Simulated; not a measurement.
# MoB2, PBE with spin-orbit coupling: a self-consistent calculation at fixed positions

Program: an electronic-structure code (development build), plane waves with its own PAW datasets. The cell is strained, with displaced atoms. It was generated, and needn't be a real material.

## Input

Lengths are in Å, energies in eV and positions fractional. Keys for the starting density, mixing and convergence are left out.

```yaml
crystal:
  lattice:
    - [1.480785, 2.612646, 0.001432]
    - [-1.523144, 2.637102, -0.025412]
    - [0.026986, -0.013918, 3.03312]
  atoms:
    - { symbol: Mo, position: [0.971691, 0.061838, 0.982246], spin: 2, spin_axis: [0.0089, -0.00459, 0.99995] }
    - { symbol: B, position: [0.305744, 0.305058, 0.491745] }
    - { symbol: B, position: [0.672283, 0.679822, 0.435814] }
kpoints:
  mp_grid: { grid: [7, 7, 6], shift: [0.5, 0.5, 0.0] }
magnetization:
  noncollinear: true
  spin_orbit: true
scf:
  occupations: { method: methfessel_paxton, width: 0.2511 }
hamiltonian:
  pseudopotentials: { kind: paw_fr }
  xc: pbe
basis:
  ecutwfc: 420
```

## Result

- Free energy: -5268.9976 eV per cell, -1756.3325 eV per atom (its zero depends on the PAW datasets)
- Energy extrapolated to zero smearing: -5268.9984 eV per cell
- Valence electrons: 20
- k-points at the start of the run: 294
- Spin: spinor wavefunctions, with every site's spin moment under 0.01 μB

Electrons near each atom are the smooth valence density's integral over a sphere (radii in Å: Mo 1.40, B 1.15). The spheres may overlap, only waves up to 11 Å⁻¹ are summed, and the values aren't ionic charges.

| Atom | Electrons |
|---|---|
| Mo 1 | 13.49 |
| B 2 | 3.80 |
| B 3 | 3.78 |

Long-wave Fourier components of the smooth valence density, as the integral over the cell of the density times exp(-iG·r), in electrons:

| h k l | d, Å | Re | Im |
|---|---|---|---|
| 0 0 1 | 3.033 | 5.03 | 0.21 |
| 0 1 0 | 2.625 | 5.27 | -2.62 |
| 1 1 0 | 2.624 | 4.88 | -1.63 |
| 1 0 0 | 2.589 | 5.52 | 1.10 |
| 0 1 -1 | 2.005 | 4.03 | -2.12 |
| 1 1 -1 | 1.993 | 5.07 | -1.47 |
| 1 0 1 | 1.980 | 4.65 | 1.39 |
| 1 1 1 | 1.976 | 4.82 | -0.21 |
| 0 1 1 | 1.966 | 4.55 | -0.97 |
| 1 0 -1 | 1.958 | 4.35 | 0.24 |
| 1 2 0 | 1.522 | 2.03 | -1.20 |
| 0 0 2 | 1.516 | 2.31 | 0.60 |
| 1 -1 0 | 1.502 | 1.89 | 1.12 |
| 2 1 0 | 1.501 | 2.31 | -0.03 |

This state isn't known to be the ground state.
